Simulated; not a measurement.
# Ti2S4Li2, a composed functional +U: a self-consistent calculation at fixed positions

Program: an electronic-structure code (development build), plane waves with its own PAW datasets. The cell is strained, with displaced atoms. It was generated, and needn't be a real material.

## Input

Lengths are in Å, energies in eV and positions fractional. Keys for the starting density, mixing and convergence are left out.

```yaml
crystal:
  lattice:
    - [4.842858, 2.979233, 0.19052]
    - [-1.617369, 2.984573, 0.010654]
    - [3.380505, 0.104731, 5.718806]
  atoms:
    - { symbol: Ti, position: [0.992414, 0.001383, 0.004407] }
    - { symbol: Ti, position: [0.49905, 0.492031, 0.003415] }
    - { symbol: S, position: [0.038408, 0.632778, 0.256256] }
    - { symbol: S, position: [0.536887, 0.138463, 0.259117] }
    - { symbol: S, position: [0.463678, 0.867875, 0.75338] }
    - { symbol: S, position: [0.961189, 0.380258, 0.746776] }
    - { symbol: Li, position: [0.246039, 0.750917, 0.500099] }
    - { symbol: Li, position: [0.756282, 0.252751, 0.497727] }
kpoints:
  mp_grid: { grid: [4, 6, 3], shift: [0.0, 0.0, 0.5] }
magnetization:
  spin_polarized: false
scf:
  occupations: { method: fermi_dirac, width: 0.0246 }
  lower_state_search: "off"
hamiltonian:
  pseudopotentials: { kind: paw }
  xc: { exchange: rpbe, correlation: pbe }
  hubbard: { projectors: atomic, sites: [{ species: Ti, l: d, u_eff: 1.45 }] }
basis:
  ecutwfc: 420
```

## Result

- Free energy: -9047.2321 eV per cell, -1130.9040 eV per atom (its zero depends on the PAW datasets)
- Energy extrapolated to zero smearing: -9047.2271 eV per cell
- Valence electrons: 54
- k-points at the start of the run: 38
- Spin: not polarised

Electrons near each atom are the smooth valence density's integral over a sphere (radii in Å: Ti 1.40, S 1.32, Li 1.40). The spheres may overlap, only waves up to 11 Å⁻¹ are summed, and the values aren't ionic charges.

| Atom | Electrons |
|---|---|
| Ti 1 | 11.32 |
| Ti 2 | 11.36 |
| S 3 | 5.63 |
| S 4 | 5.64 |
| S 5 | 5.61 |
| S 6 | 5.62 |
| Li 7 | 3.45 |
| Li 8 | 3.45 |

Eigenvalues of the Hubbard occupation matrices (for one spin):

- Ti 1 3d: 0.33 0.37 0.40 0.47 0.53
- Ti 2 3d: 0.34 0.36 0.40 0.48 0.54

Long-wave Fourier components of the smooth valence density, as its integral over the cell times exp(-iG·r), in electrons:

| h k l | d, Å | Re | Im |
|---|---|---|---|
| 0 0 1 | 5.620 | 14.8 | -0.52 |
| 1 0 1 | 5.201 | -0.34 | 0.27 |
| 1 0 0 | 4.932 | 0.12 | 0.43 |
| 0 1 0 | 3.248 | -0.27 | -0.36 |
| 0 1 -1 | 3.242 | 0.36 | -0.19 |
| 1 0 2 | 3.225 | 0.11 | -0.13 |
| 1 0 -1 | 3.035 | -0.18 | 0.33 |
| 1 1 0 | 2.982 | 13.1 | 0.80 |
| 1 -1 1 | 2.841 | 12.5 | -0.24 |
| 2 0 1 | 2.834 | 13.0 | 0.49 |
| 0 0 2 | 2.810 | 7.79 | -0.15 |
| 1 1 1 | 2.676 | 17.4 | -0.07 |
| 2 0 2 | 2.600 | 2.44 | 0.42 |
| 1 1 -1 | 2.594 | 2.43 | 1.07 |

This state isn't known to be the ground state.
